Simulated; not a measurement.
# Hg, PBE: a self-consistent calculation at fixed positions

Program: an electronic-structure code (development build), plane waves with its own PAW datasets. The system is an isolated atom, molecule or cluster in a periodic box.

## Input

Lengths are in Å, energies in eV and positions fractional. Keys for the starting density, mixing and convergence are left out.

```yaml
crystal:
  lattice:
    - [5.650379, 0.0, 0.0]
    - [0.0, 5.88962, 0.0]
    - [0.0, 0.0, 7.448559]
  atoms:
    - { symbol: Hg, position: [0.194992, 0.209143, 0.508436] }
kpoints:
  mp_grid: { grid: [1, 1, 1], shift: [0.0, 0.0, 0.0] }
magnetization:
  spin_polarized: false
scf:
  occupations: { method: fermi_dirac }
  lower_state_search: "off"
hamiltonian:
  pseudopotentials: { kind: paw }
  xc: pbe
basis:
  ecutwfc: 420
```

## Result

- Free energy: -13813.5363 eV per cell, -13813.5363 eV per atom (its zero depends on the PAW datasets)
- Energy extrapolated to zero smearing: -13813.5363 eV per cell
- Valence electrons: 20
- k-points at the start of the run: 1
- Spin: not polarised

Electrons near each atom are the smooth valence density's integral over a sphere (radii in Å: Hg 1.40). The spheres may overlap, only waves up to 11 Å⁻¹ are summed, and the values aren't ionic charges.

| Atom | Electrons |
|---|---|
| Hg 1 | 18.44 |

Long-wave Fourier components of the smooth valence density, as its integral over the cell times exp(-iG·r), in electrons:

| h k l | d, Å | Re | Im |
|---|---|---|---|
| 0 0 1 | 7.449 | -18.3 | 0.97 |
| 0 1 0 | 5.890 | 4.43 | -16.9 |
| 1 0 0 | 5.650 | 5.85 | -16.2 |
| 0 1 1 | 4.620 | -3.27 | 15.8 |
| 0 1 -1 | 4.620 | -4.93 | 15.4 |
| 1 0 1 | 4.502 | -4.61 | 15.3 |
| 1 0 -1 | 4.502 | -6.21 | 14.7 |
| 1 1 0 | 4.077 | -12.6 | -8.66 |
| 1 -1 0 | 4.077 | 15.2 | 1.36 |
| 0 0 2 | 3.724 | 14.5 | -1.54 |
| 1 1 1 | 3.577 | 12.1 | 7.43 |
| 1 1 -1 | 3.577 | 11.3 | 8.67 |
| 1 -1 1 | 3.577 | -14.2 | -0.51 |
| 1 -1 -1 | 3.577 | -14.1 | -2.01 |

This state isn't known to be the ground state.
